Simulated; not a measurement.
# Cu6P2Se8, PBE: a self-consistent calculation at fixed positions

Program: an electronic-structure code (development build), plane waves with its own PAW datasets. The cell is strained, with displaced atoms. It was generated, and needn't be a real material.

## Input

Lengths are in Å, energies in eV and positions fractional. Keys for the starting density, mixing and convergence are left out.

```yaml
crystal:
  lattice:
    - [7.647052, 0.000656, 0.001298]
    - [0.000568, 6.615852, -0.000534]
    - [0.001076, -0.000512, 6.341068]
  atoms:
    - { symbol: Cu, position: [0.004511, 0.146012, 0.488727] }
    - { symbol: Cu, position: [0.510897, 0.832271, 0.99356] }
    - { symbol: Cu, position: [0.251044, 0.328713, 0.992965] }
    - { symbol: Cu, position: [0.252737, 0.674905, 0.506152] }
    - { symbol: Cu, position: [0.739311, 0.340312, 0.998858] }
    - { symbol: Cu, position: [0.767356, 0.67557, 0.494718] }
    - { symbol: P, position: [0.988906, 0.829486, 0.016983] }
    - { symbol: P, position: [0.490257, 0.176313, 0.504922] }
    - { symbol: Se, position: [0.006293, 0.825097, 0.392891] }
    - { symbol: Se, position: [0.519186, 0.175603, 0.870848] }
    - { symbol: Se, position: [0.003944, 0.158178, 0.89246] }
    - { symbol: Se, position: [0.504931, 0.823771, 0.373948] }
    - { symbol: Se, position: [0.258473, 0.34569, 0.363796] }
    - { symbol: Se, position: [0.251617, 0.670776, 0.874866] }
    - { symbol: Se, position: [0.762275, 0.331103, 0.369844] }
    - { symbol: Se, position: [0.756633, 0.658527, 0.875419] }
kpoints:
  mp_grid: { grid: [3, 3, 3], shift: [0.0, 0.0, 0.0] }
magnetization:
  spin_polarized: false
scf:
  occupations: { method: fermi_dirac }
  lower_state_search: "off"
hamiltonian:
  pseudopotentials: { kind: paw }
  xc: pbe
basis:
  ecutwfc: 420
```

## Result

- Free energy: -85016.1687 eV per cell, -5313.5105 eV per atom (its zero depends on the PAW datasets)
- Energy extrapolated to zero smearing: -85016.1129 eV per cell
- Valence electrons: 252
- k-points at the start of the run: 14
- Spin: not polarised

Electrons near each atom are the smooth valence density's integral over a sphere (radii in Å: Cu 1.40, P 1.39, Se 1.40). The spheres may overlap, only waves up to 11 Å⁻¹ are summed, and the values aren't ionic charges.

| Atom | Electrons |
|---|---|
| Cu 1 | 18.76 |
| Cu 2 | 18.73 |
| Cu 3 | 18.78 |
| Cu 4 | 18.92 |
| Cu 5 | 19.02 |
| Cu 6 | 18.90 |
| P 7 | 4.58 |
| P 8 | 4.51 |
| Se 9 | 15.45 |
| Se 10 | 15.31 |
| Se 11 | 15.19 |
| Se 12 | 15.13 |
| Se 13 | 15.20 |
| Se 14 | 15.15 |
| Se 15 | 15.13 |
| Se 16 | 15.28 |

Long-wave Fourier components of the smooth valence density, as the integral over the cell of the density times exp(-iG·r), in electrons:

| h k l | d, Å | Re | Im |
|---|---|---|---|
| 1 0 0 | 7.647 | 1.27 | 1.87 |
| 0 1 0 | 6.616 | -13.4 | 3.43 |
| 0 0 1 | 6.341 | 0.88 | -0.64 |
| 1 1 0 | 5.004 | 3.23 | -19.4 |
| 1 -1 0 | 5.003 | 3.01 | 19.5 |
| 1 0 1 | 4.882 | -29.4 | 0.35 |
| 1 0 -1 | 4.880 | -30.4 | 5.13 |
| 0 1 -1 | 4.578 | -1.04 | -29.4 |
| 0 1 1 | 4.577 | -4.86 | -27.9 |
| 1 -1 1 | 3.928 | -8.81 | -0.42 |
| 1 1 1 | 3.928 | -17.0 | -2.49 |
| 1 1 -1 | 3.928 | -11.3 | -4.19 |
| 1 -1 -1 | 3.927 | -15.4 | 3.87 |
| 2 0 0 | 3.824 | -26.9 | -1.15 |

This state isn't known to be the ground state.
